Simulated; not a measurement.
# AsSi, r2SCAN0: a self-consistent calculation at fixed positions

Program: an electronic-structure code (development build), plane waves with its own PAW datasets. The cell is a known structure type with other elements put in, then strained and with its atoms displaced. It was generated, and needn't be a real material.

## Input

Lengths are in Å, energies in eV and positions fractional. Keys for the starting density, mixing and convergence are left out.

```yaml
crystal:
  lattice:
    - [0.01252, 3.691037, -0.086283]
    - [3.58088, 0.01252, -0.012458]
    - [1.806479, 1.919504, -2.884481]
  atoms:
    - { symbol: As, position: [0.452973, 0.445232, 0.136101] }
    - { symbol: Si, position: [0.988386, 0.958844, 0.063461] }
kpoints:
  mp_grid: { grid: [4, 4, 4], shift: [0, 0, 0] }
magnetization:
  spin_polarized: false
scf:
  occupations: { method: fermi_dirac }
hamiltonian:
  pseudopotentials: { kind: paw }
  xc: r2scan0
basis:
  ecutwfc: 500
```

## Result

The hybrid ran on the mesh above. Its free energy and density were then corrected to a 6×6×6 mesh, by adding the change that an r2SCAN run showed between the two meshes.

- Free energy: -5502.0034 eV per cell, -2751.0017 eV per atom (its zero depends on the PAW datasets)
- Valence electrons: 19
- k-points at the start of the run: 36
- Spin: not polarised

Electrons near each atom are the smooth valence density's integral over a sphere (radii in Å: As 1.40, Si 1.40). The spheres may overlap, only waves up to 11 Å⁻¹ are summed, and the values aren't ionic charges.

| Atom | Electrons |
|---|---|
| As 1 | 14.16 |
| Si 2 | 3.16 |

Long-wave Fourier components of the smooth valence density, as its integral over the cell times exp(-iG·r), in electrons:

| h k l | d, Å | Re | Im |
|---|---|---|---|
| 1 0 1 | 3.160 | -7.72 | 5.17 |
| 0 1 1 | 3.036 | -7.81 | 4.83 |
| 1 0 0 | 3.026 | -8.65 | -2.88 |
| 0 1 0 | 3.018 | -8.51 | -3.15 |
| 0 0 1 | 2.833 | 7.10 | -7.61 |
| 1 1 1 | 2.578 | 9.33 | -1.96 |
| 1 -1 0 | 2.561 | 9.45 | -0.53 |
| 1 1 2 | 1.943 | 3.28 | -6.04 |
| 1 -1 1 | 1.927 | 4.20 | -5.35 |
| 1 -1 -1 | 1.874 | 4.53 | 4.77 |
| 1 1 0 | 1.872 | 5.25 | 3.93 |
| 2 0 1 | 1.844 | 6.15 | -1.66 |
| 0 2 1 | 1.790 | 6.05 | -1.05 |
| 1 0 2 | 1.714 | -1.09 | 5.98 |

This state isn't known to be the ground state.
